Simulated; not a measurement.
# Ga2Sn4Ge2, PBE: a self-consistent calculation at fixed positions

Program: an electronic-structure code (development build), plane waves with its own PAW datasets. The cell is a known structure type with other elements put in, at an estimated volume. It was generated, and needn't be a real material.

## Input

Lengths are in Å, energies in eV and positions fractional. Keys for the starting density, mixing and convergence are left out.

```yaml
crystal:
  lattice:
    - [0.0, 0.0, 6.345417]
    - [3.895522, -3.895522, 3.172708]
    - [3.895522, 3.895522, -3.172708]
  atoms:
    - { symbol: Ga, position: [0.75, 0.5, 0.5] }
    - { symbol: Ga, position: [0.25, 0.5, 0.5] }
    - { symbol: Sn, position: [0.67, 0.5, 0.84] }
    - { symbol: Sn, position: [0.17, 0.16, 0.5] }
    - { symbol: Sn, position: [0.33, 0.5, 0.16] }
    - { symbol: Sn, position: [0.83, 0.84, 0.5] }
    - { symbol: Ge, position: [0.25, 0.0, 0.0] }
    - { symbol: Ge, position: [0.75, 0.0, 0.0] }
kpoints:
  mp_grid: { grid: [4, 3, 3], shift: [0.0, 0.0, 0.0] }
magnetization:
  spin_polarized: false
scf:
  occupations: { method: methfessel_paxton, width: 0.0324 }
  lower_state_search: "off"
hamiltonian:
  pseudopotentials: { kind: paw }
  xc: pbe
basis:
  ecutwfc: 420
```

## Result

- Free energy: -40247.9782 eV per cell, -5030.9973 eV per atom (its zero depends on the PAW datasets)
- Energy extrapolated to zero smearing: -40247.9780 eV per cell
- Valence electrons: 110
- k-points at the start of the run: 14
- Spin: not polarised

Electrons near each atom are the smooth valence density's integral over a sphere (radii in Å: Ga 1.40, Sn 1.40, Ge 1.40). The spheres may overlap, only waves up to 11 Å⁻¹ are summed, and the values aren't ionic charges.

| Atom | Electrons |
|---|---|
| Ga 1 | 12.49 |
| Ga 2 | 12.49 |
| Sn 3 | 12.28 |
| Sn 4 | 12.28 |
| Sn 5 | 12.28 |
| Sn 6 | 12.28 |
| Ge 7 | 12.51 |
| Ge 8 | 12.51 |

Long-wave Fourier components of the smooth valence density, as its integral over the cell times exp(-iG·r), in electrons:

| h k l | d, Å | Re | Im |
|---|---|---|---|
| 0 1 0 | 5.509 | -9.14 | 0.00 |
| 0 0 1 | 5.509 | -9.14 | 0.00 |
| 0 1 1 | 3.896 | 21.3 | 0.00 |
| 0 1 -1 | 3.896 | 21.3 | 0.00 |
| 2 1 -1 | 3.173 | -4.49 | 0.00 |
| 1 0 1 | 3.054 | -24.4 | 0.00 |
| 1 0 -2 | 3.054 | 24.4 | 0.00 |
| 1 2 0 | 3.054 | -24.4 | 0.00 |
| 1 -1 0 | 3.054 | 24.4 | 0.00 |
| 1 -1 -1 | 3.054 | -24.4 | 0.00 |
| 1 1 1 | 3.054 | 24.4 | 0.00 |
| 1 1 -2 | 3.054 | -24.4 | 0.00 |
| 1 2 -1 | 3.054 | 24.4 | 0.00 |
| 0 2 0 | 2.755 | 44.1 | 0.00 |

This state isn't known to be the ground state.
